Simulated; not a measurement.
# N4Te2Ca4, r2SCAN: a self-consistent calculation at fixed positions

Program: an electronic-structure code (development build), plane waves with its own PAW datasets. The cell is a known structure type with other elements put in, then strained and with its atoms displaced. It was generated, and needn't be a real material.

## Input

Lengths are in Å, energies in eV and positions fractional. Keys for the starting density, mixing and convergence are left out.

```yaml
crystal:
  lattice:
    - [4.765591, 2.81883, -0.027441]
    - [4.80465, -2.885504, -0.020851]
    - [1.691274, -0.002475, -7.844917]
  atoms:
    - { symbol: "N", position: [0.264667, 0.953968, 0.035981] }
    - { symbol: "N", position: [0.026334, 0.744871, 0.511363] }
    - { symbol: "N", position: [0.763408, 0.950203, 0.039241] }
    - { symbol: "N", position: [0.939893, 0.260543, 0.478831] }
    - { symbol: Te, position: [0.120902, 0.845538, 0.761601] }
    - { symbol: Te, position: [0.927518, 0.128084, 0.253677] }
    - { symbol: Ca, position: [0.490921, 0.199467, 0.657402] }
    - { symbol: Ca, position: [0.789494, 0.492739, 0.836944] }
    - { symbol: Ca, position: [0.505046, 0.766818, 0.331477] }
    - { symbol: Ca, position: [0.202397, 0.528827, 0.160646] }
kpoints:
  mp_grid: { grid: [4, 4, 3], shift: [0.5, 0.5, 0.5] }
magnetization:
  spin_polarized: false
scf:
  occupations: { method: fermi_dirac, width: 0.0126 }
  lower_state_search: "off"
hamiltonian:
  pseudopotentials: { kind: paw }
  xc: r2scan
basis:
  ecutwfc: 500
```

## Result

- Free energy: -22811.7057 eV per cell, -2281.1706 eV per atom (its zero depends on the PAW datasets)
- Energy extrapolated to zero smearing: -22811.7029 eV per cell
- Valence electrons: 92
- k-points at the start of the run: 24
- Spin: not polarised

Electrons near each atom are the smooth valence density's integral over a sphere (radii in Å: N 1.02, Te 1.40, Ca 1.40). The spheres may overlap, only waves up to 11 Å⁻¹ are summed, and the values aren't ionic charges.

| Atom | Electrons |
|---|---|
| N 1 | 4.50 |
| N 2 | 4.46 |
| N 3 | 4.42 |
| N 4 | 4.58 |
| Te 5 | 14.05 |
| Te 6 | 14.18 |
| Ca 7 | 8.31 |
| Ca 8 | 8.31 |
| Ca 9 | 8.39 |
| Ca 10 | 8.41 |

Long-wave Fourier components of the smooth valence density, as its integral over the cell times exp(-iG·r), in electrons:

| h k l | d, Å | Re | Im |
|---|---|---|---|
| 0 0 1 | 7.836 | 0.62 | -2.84 |
| 0 1 0 | 4.899 | 12.1 | 5.51 |
| 1 0 0 | 4.838 | 18.2 | -2.32 |
| 1 1 0 | 4.672 | 19.6 | -1.86 |
| 1 1 1 | 4.458 | -7.95 | -1.35 |
| 0 1 1 | 4.378 | -5.88 | 1.84 |
| 1 0 1 | 4.344 | 4.37 | -3.81 |
| 0 1 -1 | 3.961 | 5.24 | 6.15 |
| 1 0 -1 | 3.922 | -1.51 | 0.71 |
| 0 0 2 | 3.918 | -19.4 | -1.73 |
| 1 1 -1 | 3.679 | 5.85 | 1.35 |
| 1 1 2 | 3.383 | 6.45 | 5.75 |
| 0 1 2 | 3.240 | -9.94 | -3.45 |
| 1 0 2 | 3.230 | -15.3 | 4.90 |

This state isn't known to be the ground state.
